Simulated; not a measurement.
# P6, PBE: a self-consistent calculation at fixed positions

Program: an electronic-structure code (development build), plane waves with its own PAW datasets. The cell is a known structure type with other elements put in, then strained and with its atoms displaced. It was generated, and needn't be a real material.

## Input

Lengths are in Å, energies in eV and positions fractional. Keys for the starting density, mixing and convergence are left out.

```yaml
crystal:
  lattice:
    - [5.663229, -0.001973, -0.007471]
    - [-0.001973, 5.650479, -0.003443]
    - [-0.005059, -0.002332, 3.828776]
  atoms:
    - { symbol: P, position: [0.979254, 0.948412, 0.017608] }
    - { symbol: P, position: [0.516887, 0.459832, 0.562667] }
    - { symbol: P, position: [0.303166, 0.269397, 0.025792] }
    - { symbol: P, position: [0.197522, 0.852653, 0.48431] }
    - { symbol: P, position: [0.66458, 0.644345, 0.978935] }
    - { symbol: P, position: [0.797307, 0.226801, 0.531259] }
kpoints:
  mp_grid: { grid: [3, 3, 5], shift: [0.5, 0.5, 0.5] }
magnetization:
  spin_polarized: false
scf:
  occupations: { method: fermi_dirac }
  lower_state_search: "off"
hamiltonian:
  pseudopotentials: { kind: paw }
  xc: pbe
basis:
  ecutwfc: 420
```

## Result

- Free energy: -4529.5453 eV per cell, -754.9242 eV per atom (its zero depends on the PAW datasets)
- Energy extrapolated to zero smearing: -4529.4887 eV per cell
- Valence electrons: 30
- k-points at the start of the run: 23
- Spin: not polarised

Electrons near each atom are the smooth valence density's integral over a sphere (radii in Å: P 1.39). The spheres may overlap, only waves up to 11 Å⁻¹ are summed, and the values aren't ionic charges.

| Atom | Electrons |
|---|---|
| P 1 | 4.52 |
| P 2 | 5.03 |
| P 3 | 4.16 |
| P 4 | 4.29 |
| P 5 | 4.50 |
| P 6 | 4.40 |

Long-wave Fourier components of the smooth valence density, as its integral over the cell times exp(-iG·r), in electrons:

| h k l | d, Å | Re | Im |
|---|---|---|---|
| 1 0 0 | 5.663 | -0.85 | 0.58 |
| 0 1 0 | 5.651 | -0.07 | -1.25 |
| 1 -1 0 | 4.001 | 6.53 | -3.49 |
| 1 1 0 | 3.999 | 6.96 | -1.05 |
| 0 0 1 | 3.829 | 0.16 | 0.89 |
| 1 0 -1 | 3.176 | 2.01 | 0.88 |
| 0 1 -1 | 3.171 | 0.40 | 2.14 |
| 1 0 1 | 3.168 | -0.25 | -0.96 |
| 0 1 1 | 3.168 | 0.96 | -0.08 |
| 2 0 0 | 2.832 | -1.25 | -0.49 |
| 0 2 0 | 2.825 | -1.01 | 1.54 |
| 1 1 -1 | 2.769 | -4.71 | -0.34 |
| 1 -1 -1 | 2.768 | 4.99 | 0.14 |
| 1 -1 1 | 2.765 | 4.81 | 0.51 |

This state isn't known to be the ground state.
